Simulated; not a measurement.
# NiYRhSe4, r2SCAN: a self-consistent calculation at fixed positions

Program: an electronic-structure code (development build), plane waves with its own PAW datasets. The cell is a crystal's, with a point defect. It was generated, and needn't be a real material.

## Input

Lengths are in Å, energies in eV and positions fractional. Keys for the starting density, mixing and convergence are left out.

```yaml
crystal:
  lattice:
    - [-0.030645, 3.557258, 0.012971]
    - [6.305792, -0.052757, 0.060081]
    - [-3.007315, 1.78397, -5.474842]
  atoms:
    - { symbol: Ni, position: [0.017254, 0.018146, 0.024384] }
    - { symbol: "Y", position: [0.214376, 0.702723, 0.464836] }
    - { symbol: Rh, position: [0.760178, 0.321951, 0.549277] }
    - { symbol: Se, position: [0.401034, 0.988973, 0.277461] }
    - { symbol: Se, position: [0.634004, 0.013258, 0.75861] }
    - { symbol: Se, position: [0.844565, 0.446513, 0.22637] }
    - { symbol: Se, position: [0.166802, 0.518214, 0.727322] }
kpoints:
  mp_grid: { grid: [5, 3, 4], shift: [0.0, 0.0, 0.0] }
magnetization:
  spin_polarized: false
scf:
  occupations: { method: gaussian, width: 0.0991 }
  lower_state_search: "off"
hamiltonian:
  pseudopotentials: { kind: paw }
  xc: r2scan
basis:
  ecutwfc: 500
```

## Result

- Free energy: -38033.8315 eV per cell, -5433.4045 eV per atom (its zero depends on the PAW datasets)
- Energy extrapolated to zero smearing: -38033.8166 eV per cell
- Valence electrons: 110
- k-points at the start of the run: 31
- Spin: not polarised

Electrons near each atom are the smooth valence density's integral over a sphere (radii in Å: Ni 1.38, Y 1.40, Rh 1.40, Se 1.40). The spheres may overlap, only waves up to 11 Å⁻¹ are summed, and the values aren't ionic charges.

| Atom | Electrons |
|---|---|
| Ni 1 | 17.78 |
| Y 2 | 9.70 |
| Rh 3 | 16.86 |
| Se 4 | 15.26 |
| Se 5 | 15.30 |
| Se 6 | 15.55 |
| Se 7 | 15.92 |

Long-wave Fourier components of the smooth valence density, as its integral over the cell times exp(-iG·r), in electrons:

| h k l | d, Å | Re | Im |
|---|---|---|---|
| 0 1 0 | 5.505 | 8.11 | -10.1 |
| 0 0 1 | 5.452 | -7.53 | 0.29 |
| 0 1 -1 | 5.411 | 21.4 | 5.87 |
| 1 0 0 | 3.389 | 11.5 | 5.72 |
| 1 0 1 | 3.374 | 12.5 | -3.79 |
| 0 1 1 | 3.176 | 19.5 | -1.94 |
| 0 2 -1 | 3.152 | 13.9 | -6.36 |
| 0 1 -2 | 3.122 | 16.3 | -11.4 |
| 1 -1 1 | 3.120 | 2.13 | 2.36 |
| 1 1 0 | 3.076 | 5.25 | -4.45 |
| 0 2 0 | 2.753 | 41.0 | 6.01 |
| 1 -1 0 | 2.728 | -31.2 | 0.43 |
| 0 0 2 | 2.726 | -14.7 | -8.92 |
| 0 2 -2 | 2.706 | -38.6 | 0.13 |

This state isn't known to be the ground state.
